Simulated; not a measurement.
# SbSe4Na3, a composed functional: a self-consistent calculation at fixed positions

Program: an electronic-structure code (development build), plane waves with its own PAW datasets. The cell matches entry 7222865 of the Crystallography Open Database, at 1.024 times its volume per atom.

## Input

Lengths are in Å, energies in eV and positions fractional. Keys for the starting density, mixing and convergence are left out.

```yaml
crystal:
  lattice:
    - [-3.779627, 3.779627, 3.779627]
    - [3.779627, -3.779627, 3.779627]
    - [3.779627, 3.779627, -3.779627]
  atoms:
    - { symbol: Sb, position: [0.0, 0.0, 0.0] }
    - { symbol: Se, position: [0.3804, 0.3804, 0.3804] }
    - { symbol: Se, position: [0.6196, 0.0, 0.0] }
    - { symbol: Se, position: [0.0, 0.0, 0.6196] }
    - { symbol: Se, position: [0.0, 0.6196, 0.0] }
    - { symbol: Na, position: [0.0, 0.5, 0.5] }
    - { symbol: Na, position: [0.5, 0.0, 0.5] }
    - { symbol: Na, position: [0.5, 0.5, 0.0] }
kpoints:
  mp_grid: { grid: [2, 2, 2], shift: [0, 0, 0] }
magnetization:
  spin_polarized: false
scf:
  occupations: { method: fermi_dirac }
hamiltonian:
  pseudopotentials: { kind: paw }
  xc: { preset: r2scan0, exx: 0.056 }
basis:
  ecutwfc: 500
```

## Result

The hybrid ran on the mesh above. Its free energy and density were then corrected to a 4×4×4 mesh, by adding the change that an r2SCAN run showed between the two meshes.

- Free energy: -32883.7199 eV per cell, -4110.4650 eV per atom (its zero depends on the PAW datasets)
- Valence electrons: 106
- k-points at the start of the run: 3
- Spin: not polarised

Electrons near each atom are the smooth valence density's integral over a sphere (radii in Å: Sb 1.40, Se 1.40, Na 1.40). The spheres may overlap, only waves up to 11 Å⁻¹ are summed, and the values aren't ionic charges.

| Atom | Electrons |
|---|---|
| Sb 1 | 13.20 |
| Se 2 | 15.02 |
| Se 3 | 15.02 |
| Se 4 | 15.02 |
| Se 5 | 15.02 |
| Na 6 | 8.19 |
| Na 7 | 8.19 |
| Na 8 | 8.19 |

Long-wave Fourier components of the smooth valence density, as its integral over the cell times exp(-iG·r), in electrons:

| h k l | d, Å | Re | Im |
|---|---|---|---|
| 0 0 1 | 5.345 | 11.8 | 0.00 |
| 0 1 0 | 5.345 | 11.8 | 0.00 |
| 0 1 -1 | 5.345 | 11.8 | 0.00 |
| 1 0 0 | 5.345 | 11.8 | 0.00 |
| 1 0 -1 | 5.345 | 11.8 | 0.00 |
| 1 -1 0 | 5.345 | 11.8 | 0.00 |
| 1 1 -1 | 3.780 | -4.42 | 0.00 |
| 1 -1 1 | 3.780 | -4.42 | 0.00 |
| 1 -1 -1 | 3.780 | -4.42 | 0.00 |
| 0 1 1 | 3.086 | -2.16 | 26.4 |
| 0 1 -2 | 3.086 | -2.16 | 26.4 |
| 0 2 -1 | 3.086 | -2.16 | -26.4 |
| 1 0 1 | 3.086 | -2.16 | 26.4 |
| 1 0 -2 | 3.086 | -2.16 | 26.4 |

This state isn't known to be the ground state.
